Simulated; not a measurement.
# CaB6RbCl, r2SCAN: a self-consistent calculation at fixed positions

Program: an electronic-structure code (development build), plane waves with its own PAW datasets. The cell is a stack of two films. It was generated, and needn't be a real material.

## Input

Lengths are in Å, energies in eV and positions fractional. Keys for the starting density, mixing and convergence are left out.

```yaml
crystal:
  lattice:
    - [4.129281, 0.094519, 0.047575]
    - [-0.094519, -4.078289, -0.100359]
    - [0.107151, 0.226034, 9.990883]
  atoms:
    - { symbol: Ca, position: [0.731953, 0.925107, 0.295673] }
    - { symbol: B, position: [0.516859, 0.438395, 0.07129] }
    - { symbol: B, position: [0.921712, 0.440346, 0.06624] }
    - { symbol: B, position: [0.219528, 0.419472, 0.190393] }
    - { symbol: B, position: [0.226235, 0.424798, 0.379134] }
    - { symbol: B, position: [0.235255, 0.717724, 0.069304] }
    - { symbol: B, position: [0.214616, 0.138304, 0.071052] }
    - { symbol: Rb, position: [0.339403, 0.386314, 0.83454] }
    - { symbol: Cl, position: [0.825695, 0.89895, 0.600286] }
kpoints:
  mp_grid: { grid: [4, 5, 2], shift: [0.5, 0.0, 0.0] }
magnetization:
  spin_polarized: false
scf:
  occupations: { method: fermi_dirac }
  lower_state_search: "off"
hamiltonian:
  pseudopotentials: { kind: paw }
  xc: r2scan
basis:
  ecutwfc: 500
```

## Result

- Free energy: -7119.4382 eV per cell, -791.0487 eV per atom (its zero depends on the PAW datasets)
- Energy extrapolated to zero smearing: -7119.3423 eV per cell
- Valence electrons: 44
- k-points at the start of the run: 20
- Spin: not polarised

Electrons near each atom are the smooth valence density's integral over a sphere (radii in Å: Ca 1.40, B 1.15, Rb 1.40, Cl 1.28). The spheres may overlap, only waves up to 11 Å⁻¹ are summed, and the values aren't ionic charges.

| Atom | Electrons |
|---|---|
| Ca 1 | 8.30 |
| B 2 | 3.53 |
| B 3 | 3.36 |
| B 4 | 3.49 |
| B 5 | 2.21 |
| B 6 | 3.43 |
| B 7 | 3.42 |
| Rb 8 | 7.56 |
| Cl 9 | 6.13 |

Long-wave Fourier components of the smooth valence density, as its integral over the cell times exp(-iG·r), in electrons:

| h k l | d, Å | Re | Im |
|---|---|---|---|
| 0 0 1 | 9.981 | 5.30 | -7.12 |
| 0 0 2 | 4.990 | -3.32 | -2.23 |
| 1 0 0 | 4.125 | -0.53 | -0.18 |
| 0 1 0 | 4.072 | -0.47 | -0.57 |
| 1 0 1 | 3.841 | 1.08 | -10.4 |
| 0 1 -1 | 3.833 | -11.1 | -2.27 |
| 1 0 -1 | 3.785 | -6.34 | -8.06 |
| 0 1 1 | 3.710 | -6.01 | -8.49 |
| 0 0 3 | 3.327 | 2.47 | 1.28 |
| 0 1 -2 | 3.229 | -5.12 | 1.76 |
| 1 0 2 | 3.212 | 4.39 | -6.57 |
| 1 0 -2 | 3.148 | 0.16 | 2.00 |
| 0 1 2 | 3.086 | 0.46 | -1.71 |
| 1 -1 0 | 2.966 | 9.56 | 9.01 |

This state isn't known to be the ground state.
